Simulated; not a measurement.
# Se2Hg2, a composed functional: a self-consistent calculation at fixed positions

Program: an electronic-structure code (development build), plane waves with its own PAW datasets. The cell is strained, with displaced atoms. It was generated, and needn't be a real material.

## Input

Lengths are in Å, energies in eV and positions fractional. Keys for the starting density, mixing and convergence are left out.

```yaml
crystal:
  lattice:
    - [-3.059188, 0.035968, 2.974783]
    - [2.988555, 0.027759, 2.90415]
    - [-0.008208, 6.025723, 0.063727]
  atoms:
    - { symbol: Se, position: [0.048203, 0.520776, 0.298597] }
    - { symbol: Se, position: [0.513827, 0.054127, 0.749311] }
    - { symbol: Hg, position: [0.931723, 0.948264, 0.989653] }
    - { symbol: Hg, position: [0.544694, 0.504208, 0.558399] }
kpoints:
  mp_grid: { grid: [3, 3, 2], shift: [0, 0, 0] }
magnetization:
  spin_polarized: false
scf:
  occupations: { method: fermi_dirac }
hamiltonian:
  pseudopotentials: { kind: paw }
  xc:
    exchange: pbe
    correlation: pbe
    exx: [{ coeff: 0.306, omega: 0.704 }, { coeff: 0.11 }]
basis:
  ecutwfc: 420
```

## Result

The hybrid ran on the mesh above. Its free energy and density were then corrected to a 4×4×3 mesh, by adding the change that a PBE run showed between the two meshes.

- Free energy: -38572.8962 eV per cell, -9643.2241 eV per atom (its zero depends on the PAW datasets)
- Valence electrons: 72
- k-points at the start of the run: 10
- Spin: not polarised

Electrons near each atom are the smooth valence density's integral over a sphere (radii in Å: Se 1.40, Hg 1.40). The spheres may overlap, only waves up to 11 Å⁻¹ are summed, and the values aren't ionic charges.

| Atom | Electrons |
|---|---|
| Se 1 | 15.03 |
| Se 2 | 15.57 |
| Hg 3 | 18.63 |
| Hg 4 | 18.93 |

Long-wave Fourier components of the smooth valence density, as its integral over the cell times exp(-iG·r), in electrons:

| h k l | d, Å | Re | Im |
|---|---|---|---|
| 0 0 1 | 6.025 | -3.25 | 7.98 |
| 1 0 0 | 4.265 | -1.29 | 8.02 |
| 0 1 0 | 4.165 | -1.42 | 2.70 |
| 1 0 1 | 3.510 | 15.6 | -23.5 |
| 1 0 -1 | 3.453 | 27.8 | 29.7 |
| 0 1 1 | 3.448 | 34.4 | 21.8 |
| 0 1 -1 | 3.405 | 24.3 | -14.5 |
| 1 -1 0 | 3.023 | 3.28 | -2.75 |
| 0 0 2 | 3.012 | 1.85 | -0.59 |
| 1 1 0 | 2.938 | 1.14 | 13.7 |
| 1 -1 1 | 2.705 | 9.23 | 7.76 |
| 1 -1 -1 | 2.700 | -1.06 | -1.03 |
| 1 1 1 | 2.663 | 1.44 | 13.4 |
| 1 1 -1 | 2.619 | 0.36 | 5.51 |

This state isn't known to be the ground state.
